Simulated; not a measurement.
# NaBr, PBE: a self-consistent calculation at fixed positions

Program: an electronic-structure code (development build), plane waves with its own PAW datasets. The cell matches entry 9007466 of the Crystallography Open Database, at 0.955 times its volume per atom.

## Input

Lengths are in Å, energies in eV and positions fractional. Keys for the starting density, mixing and convergence are left out.

```yaml
crystal:
  lattice:
    - [0.0, 2.953353, 2.953353]
    - [2.953353, 0.0, 2.953353]
    - [2.953353, 2.953353, 0.0]
  atoms:
    - { symbol: Na, position: [0.0, 0.0, 0.0] }
    - { symbol: Br, position: [0.5, 0.5, 0.5] }
kpoints:
  mp_grid: { grid: [5, 5, 5], shift: [0.0, 0.0, 0.0] }
magnetization:
  spin_polarized: false
scf:
  occupations: { method: fermi_dirac }
  lower_state_search: "off"
hamiltonian:
  pseudopotentials: { kind: paw }
  xc: pbe
basis:
  ecutwfc: 420
```

## Result

- Free energy: -4272.7486 eV per cell, -2136.3743 eV per atom (its zero depends on the PAW datasets)
- Energy extrapolated to zero smearing: -4272.7486 eV per cell
- Valence electrons: 16
- k-points at the start of the run: 10
- Spin: not polarised

Electrons near each atom are the smooth valence density's integral over a sphere (radii in Å: Na 1.40, Br 1.40). The spheres may overlap, only waves up to 11 Å⁻¹ are summed, and the values aren't ionic charges.

| Atom | Electrons |
|---|---|
| Na 1 | 8.25 |
| Br 2 | 6.13 |

Long-wave Fourier components of the smooth valence density, as its integral over the cell times exp(-iG·r), in electrons:

| h k l | d, Å | Re | Im |
|---|---|---|---|
| 0 1 0 | 3.410 | 3.38 | 0.00 |
| 1 0 0 | 3.410 | 3.38 | 0.00 |
| 0 0 1 | 3.410 | 3.38 | 0.00 |
| 1 1 1 | 3.410 | 3.38 | 0.00 |
| 0 1 1 | 2.953 | 9.41 | 0.00 |
| 1 0 1 | 2.953 | 9.41 | 0.00 |
| 1 1 0 | 2.953 | 9.41 | 0.00 |
| 0 1 -1 | 2.088 | 6.44 | 0.00 |
| 1 0 -1 | 2.088 | 6.44 | 0.00 |
| 1 1 2 | 2.088 | 6.44 | 0.00 |
| 1 2 1 | 2.088 | 6.44 | 0.00 |
| 1 -1 0 | 2.088 | 6.44 | 0.00 |
| 2 1 1 | 2.088 | 6.44 | 0.00 |
| 0 2 1 | 1.781 | 4.55 | 0.00 |

This state isn't known to be the ground state.
